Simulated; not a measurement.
# Hf4Se12, a composed functional: a self-consistent calculation at fixed positions

Program: an electronic-structure code (development build), plane waves with its own PAW datasets. The cell is a known structure type with other elements put in, at an estimated volume. It was generated, and needn't be a real material.

## Input

Lengths are in Å, energies in eV and positions fractional. Keys for the starting density, mixing and convergence are left out.

```yaml
crystal:
  lattice:
    - [8.354243, 0.0, 0.0]
    - [0.0, 9.679676, 0.0]
    - [0.0, 0.0, 4.839838]
  atoms:
    - { symbol: Hf, position: [0.0, 0.0, 0.0] }
    - { symbol: Hf, position: [0.5, 0.5, 0.0] }
    - { symbol: Hf, position: [0.0, 0.5, 0.0] }
    - { symbol: Hf, position: [0.5, 0.0, 0.0] }
    - { symbol: Se, position: [0.25, 0.25, 0.0] }
    - { symbol: Se, position: [0.75, 0.75, 0.0] }
    - { symbol: Se, position: [0.75, 0.25, 0.0] }
    - { symbol: Se, position: [0.25, 0.75, 0.0] }
    - { symbol: Se, position: [0.25, 0.5, 0.5] }
    - { symbol: Se, position: [0.75, 0.5, 0.5] }
    - { symbol: Se, position: [0.75, 0.0, 0.5] }
    - { symbol: Se, position: [0.25, 0.0, 0.5] }
    - { symbol: Se, position: [0.124, 0.309, 0.382] }
    - { symbol: Se, position: [0.876, 0.691, 0.382] }
    - { symbol: Se, position: [0.624, 0.191, 0.618] }
    - { symbol: Se, position: [0.376, 0.809, 0.618] }
kpoints:
  mp_grid: { grid: [2, 2, 4], shift: [0.0, 0.0, 0.0] }
magnetization:
  spin_polarized: false
scf:
  occupations: { method: fermi_dirac }
  lower_state_search: "off"
hamiltonian:
  pseudopotentials: { kind: paw }
  xc: { exchange: r2scan, correlation: pbesol }
basis:
  ecutwfc: 500
```

## Result

- Free energy: -128783.6897 eV per cell, -8048.9806 eV per atom (its zero depends on the PAW datasets)
- Energy extrapolated to zero smearing: -128783.4434 eV per cell
- Valence electrons: 296
- k-points at the start of the run: 12
- Spin: not polarised

Electrons near each atom are the smooth valence density's integral over a sphere (radii in Å: Hf 1.40, Se 1.40). The spheres may overlap, only waves up to 11 Å⁻¹ are summed, and the values aren't ionic charges.

| Atom | Electrons |
|---|---|
| Hf 1 | 23.54 |
| Hf 2 | 23.54 |
| Hf 3 | 23.63 |
| Hf 4 | 23.63 |
| Se 5 | 15.19 |
| Se 6 | 15.19 |
| Se 7 | 15.19 |
| Se 8 | 15.19 |
| Se 9 | 15.20 |
| Se 10 | 15.20 |
| Se 11 | 15.20 |
| Se 12 | 15.20 |
| Se 13 | 15.41 |
| Se 14 | 15.41 |
| Se 15 | 15.41 |
| Se 16 | 15.41 |

Long-wave Fourier components of the smooth valence density, as the integral over the cell of the density times exp(-iG·r), in electrons:

| h k l | d, Å | Re | Im |
|---|---|---|---|
| 1 1 0 | 6.324 | -14.8 | 0.00 |
| 1 -1 0 | 6.324 | -14.8 | 0.00 |
| 0 0 1 | 4.840 | 46.5 | 0.00 |
| 0 2 0 | 4.840 | 46.6 | 0.00 |
| 0 1 1 | 4.329 | 0.00 | 12.8 |
| 0 1 -1 | 4.329 | 0.00 | -12.8 |
| 1 0 1 | 4.188 | 0.00 | -24.8 |
| 1 0 -1 | 4.188 | 0.00 | 24.8 |
| 1 2 0 | 4.188 | 24.2 | 0.00 |
| 1 -2 0 | 4.188 | -24.2 | 0.00 |
| 2 0 0 | 4.177 | -20.4 | 0.00 |
| 1 1 1 | 3.844 | 9.36 | 21.8 |
| 1 1 -1 | 3.844 | 9.36 | -21.8 |
| 1 -1 1 | 3.844 | 9.36 | -21.8 |

This state isn't known to be the ground state.
